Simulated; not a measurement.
# NaBeH3, RPBE: a self-consistent calculation at fixed positions

Program: an electronic-structure code (development build), plane waves with its own PAW datasets. The cell is strained, with displaced atoms. It was generated, and needn't be a real material.

## Input

Lengths are in Å, energies in eV and positions fractional. Keys for the starting density, mixing and convergence are left out.

```yaml
crystal:
  lattice:
    - [3.183274, -0.01821, -0.05677]
    - [-0.01821, 3.330132, -0.068472]
    - [-0.05677, -0.068472, 3.293081]
  atoms:
    - { symbol: Na, position: [0.4999, 0.51199, 0.512511] }
    - { symbol: Be, position: [0.975459, 0.975959, 0.988431] }
    - { symbol: H, position: [0.995431, 0.971704, 0.49009] }
    - { symbol: H, position: [0.476104, 0.988794, 0.011806] }
    - { symbol: H, position: [0.980445, 0.502826, 0.011846] }
kpoints:
  mp_grid: { grid: [6, 5, 6], shift: [0.5, 0.5, 0.5] }
magnetization:
  spin_polarized: false
scf:
  occupations: { method: fermi_dirac, width: 0.0765 }
  lower_state_search: "off"
hamiltonian:
  pseudopotentials: { kind: paw }
  xc: rpbe
basis:
  ecutwfc: 420
```

## Result

- Free energy: -1630.6105 eV per cell, -326.1221 eV per atom (its zero depends on the PAW datasets)
- Energy extrapolated to zero smearing: -1630.6105 eV per cell
- Valence electrons: 14
- k-points at the start of the run: 90
- Spin: not polarised

Electrons near each atom are the smooth valence density's integral over a sphere (radii in Å: Na 1.40, Be 1.31, H 0.66). The spheres may overlap, only waves up to 11 Å⁻¹ are summed, and the values aren't ionic charges.

| Atom | Electrons |
|---|---|
| Na 1 | 8.49 |
| Be 2 | 2.24 |
| H 3 | 0.72 |
| H 4 | 0.74 |
| H 5 | 0.72 |

Long-wave Fourier components of the smooth valence density, as its integral over the cell times exp(-iG·r), in electrons:

| h k l | d, Å | Re | Im |
|---|---|---|---|
| 0 1 0 | 3.328 | -5.44 | 0.87 |
| 0 0 1 | 3.289 | -5.41 | 0.44 |
| 1 0 0 | 3.182 | -5.41 | 0.10 |
| 0 1 -1 | 2.390 | 5.55 | 0.04 |
| 1 0 -1 | 2.329 | 5.43 | 0.48 |
| 1 -1 0 | 2.314 | 5.41 | 0.20 |
| 0 1 1 | 2.292 | 5.34 | -0.92 |
| 1 1 0 | 2.286 | 5.35 | -0.43 |
| 1 0 1 | 2.248 | 5.29 | -0.47 |
| 1 1 -1 | 1.927 | -6.57 | -0.29 |
| 1 -1 1 | 1.895 | -6.49 | 0.00 |
| 1 -1 -1 | 1.890 | -6.39 | -0.88 |
| 1 1 1 | 1.831 | -6.20 | 0.58 |
| 0 2 0 | 1.664 | 5.50 | -0.53 |

This state isn't known to be the ground state.
